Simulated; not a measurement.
# Se2, a composed functional: a self-consistent calculation at fixed positions

Program: an electronic-structure code (development build), plane waves with its own PAW datasets. The system is an isolated atom, molecule or cluster in a periodic box.

## Input

Lengths are in Å, energies in eV and positions fractional. Keys for the starting density, mixing and convergence are left out.

```yaml
crystal:
  lattice:
    - [12.417756, 0.0, 0.0]
    - [0.0, 11.34591, 0.0]
    - [0.0, 0.0, 12.861358]
  atoms:
    - { symbol: Se, position: [0.745329, 0.291397, 0.778039] }
    - { symbol: Se, position: [0.609214, 0.250812, 0.971492] }
kpoints:
  mp_grid: { grid: [1, 1, 1], shift: [0.0, 0.0, 0.0] }
magnetization:
  spin_polarized: false
scf:
  occupations: { method: fermi_dirac }
  lower_state_search: "off"
hamiltonian:
  pseudopotentials: { kind: paw }
  xc: { exchange: r2scan, correlation: pbe }
basis:
  ecutwfc: 500
```

## Result

- Free energy: -10950.4113 eV per cell, -5475.2056 eV per atom (its zero depends on the PAW datasets)
- Energy extrapolated to zero smearing: -10950.2713 eV per cell
- Valence electrons: 32
- k-points at the start of the run: 1
- Spin: not polarised

Electrons near each atom are the smooth valence density's integral over a sphere (radii in Å: Se 1.40). The spheres may overlap, only waves up to 11 Å⁻¹ are summed, and the values aren't ionic charges.

| Atom | Electrons |
|---|---|
| Se 1 | 14.47 |
| Se 2 | 14.47 |

Long-wave Fourier components of the smooth valence density, as its integral over the cell times exp(-iG·r), in electrons:

| h k l | d, Å | Re | Im |
|---|---|---|---|
| 0 0 1 | 12.861 | 18.1 | 18.2 |
| 1 0 0 | 12.418 | -12.5 | 25.4 |
| 0 1 0 | 11.346 | -4.05 | -30.4 |
| 1 0 1 | 8.933 | -28.2 | 9.56 |
| 1 0 -1 | 8.933 | 5.06 | 14.8 |
| 0 1 1 | 8.508 | 16.3 | -21.2 |
| 0 1 -1 | 8.508 | -17.8 | -13.6 |
| 1 1 0 | 8.376 | 24.3 | 8.16 |
| 1 -1 0 | 8.376 | -23.9 | -16.0 |
| 1 1 1 | 7.019 | 13.0 | 26.2 |
| 1 1 -1 | 7.019 | 10.6 | -5.26 |
| 1 -1 1 | 7.019 | -5.40 | -27.4 |
| 1 -1 -1 | 7.019 | -17.8 | 3.56 |
| 0 0 2 | 6.431 | -0.03 | 10.2 |

This state isn't known to be the ground state.
